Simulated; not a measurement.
# Gd4Rb2H2S8, PBE: a self-consistent calculation at fixed positions

Program: an electronic-structure code (development build), plane waves with its own PAW datasets. The cell is a slab in vacuum. It was generated, and needn't be a real material.

## Input

Lengths are in Å, energies in eV and positions fractional. Keys for the starting density, mixing and convergence are left out.

```yaml
crystal:
  lattice:
    - [7.08974, 0.0, 0.0]
    - [-0.381251, 13.610716, 0.0]
    - [0.0, 0.0, 13.754161]
  atoms:
    - { symbol: Gd, position: [0.329091, 0.936231, 0.115531] }
    - { symbol: Gd, position: [0.844223, 0.437381, 0.189214] }
    - { symbol: Gd, position: [0.849213, 0.078964, 0.182143] }
    - { symbol: Gd, position: [0.31544, 0.545114, 0.111683] }
    - { symbol: Rb, position: [0.82132, 0.750261, 0.042738] }
    - { symbol: Rb, position: [0.335987, 0.256299, 0.247887] }
    - { symbol: H, position: [0.429461, 0.746691, 0.230079] }
    - { symbol: H, position: [0.693202, 0.247811, 0.061986] }
    - { symbol: S, position: [0.215126, 0.747005, 0.113019] }
    - { symbol: S, position: [0.934762, 0.249856, 0.174375] }
    - { symbol: S, position: [0.496186, 0.382812, 0.093809] }
    - { symbol: S, position: [0.650645, 0.898727, 0.221662] }
    - { symbol: S, position: [0.627054, 0.603261, 0.227094] }
    - { symbol: S, position: [0.514462, 0.117713, 0.090056] }
    - { symbol: S, position: [0.150937, 0.995406, 0.265033] }
    - { symbol: S, position: [0.988902, 0.482601, 0.010335] }
kpoints:
  mp_grid: { grid: [3, 2, 1], shift: [0.5, 0.0, 0.0] }
magnetization:
  spin_polarized: false
scf:
  occupations: { method: fermi_dirac }
  lower_state_search: "off"
hamiltonian:
  pseudopotentials: { kind: paw }
  xc: pbe
basis:
  ecutwfc: 420
```

## Result

- Free energy: -51094.6876 eV per cell, -3193.4180 eV per atom (its zero depends on the PAW datasets)
- Energy extrapolated to zero smearing: -51092.9587 eV per cell
- Valence electrons: 140
- k-points at the start of the run: 4
- Spin: not polarised

Electrons near each atom are the smooth valence density's integral over a sphere (radii in Å: Gd 1.40, Rb 1.40, H 0.66, S 1.32). The spheres may overlap, only waves up to 11 Å⁻¹ are summed, and the values aren't ionic charges.

| Atom | Electrons |
|---|---|
| Gd 1 | 15.86 |
| Gd 2 | 15.81 |
| Gd 3 | 15.91 |
| Gd 4 | 15.79 |
| Rb 5 | 7.46 |
| Rb 6 | 7.49 |
| H 7 | 0.39 |
| H 8 | 0.40 |
| S 9 | 5.24 |
| S 10 | 5.42 |
| S 11 | 5.24 |
| S 12 | 5.14 |
| S 13 | 5.16 |
| S 14 | 5.19 |
| S 15 | 5.25 |
| S 16 | 5.16 |

Long-wave Fourier components of the smooth valence density, as its integral over the cell times exp(-iG·r), in electrons:

| h k l | d, Å | Re | Im |
|---|---|---|---|
| 0 0 1 | 13.754 | 73.2 | -99.9 |
| 0 1 0 | 13.611 | -1.83 | -4.58 |
| 0 1 1 | 9.675 | -16.3 | 1.06 |
| 0 1 -1 | 9.675 | 2.78 | 9.06 |
| 1 0 0 | 7.087 | -0.64 | -0.16 |
| 0 0 2 | 6.877 | -26.6 | -81.1 |
| 0 2 0 | 6.805 | 31.0 | 2.55 |
| 1 -1 0 | 6.359 | -13.6 | 3.64 |
| 1 0 1 | 6.300 | 0.55 | -4.14 |
| 1 0 -1 | 6.300 | -5.52 | -5.10 |
| 1 1 0 | 6.215 | 8.70 | -10.0 |
| 0 1 2 | 6.138 | -9.20 | 18.3 |
| 0 1 -2 | 6.138 | -9.36 | 14.9 |
| 0 2 1 | 6.100 | 18.0 | -21.8 |

This state isn't known to be the ground state.
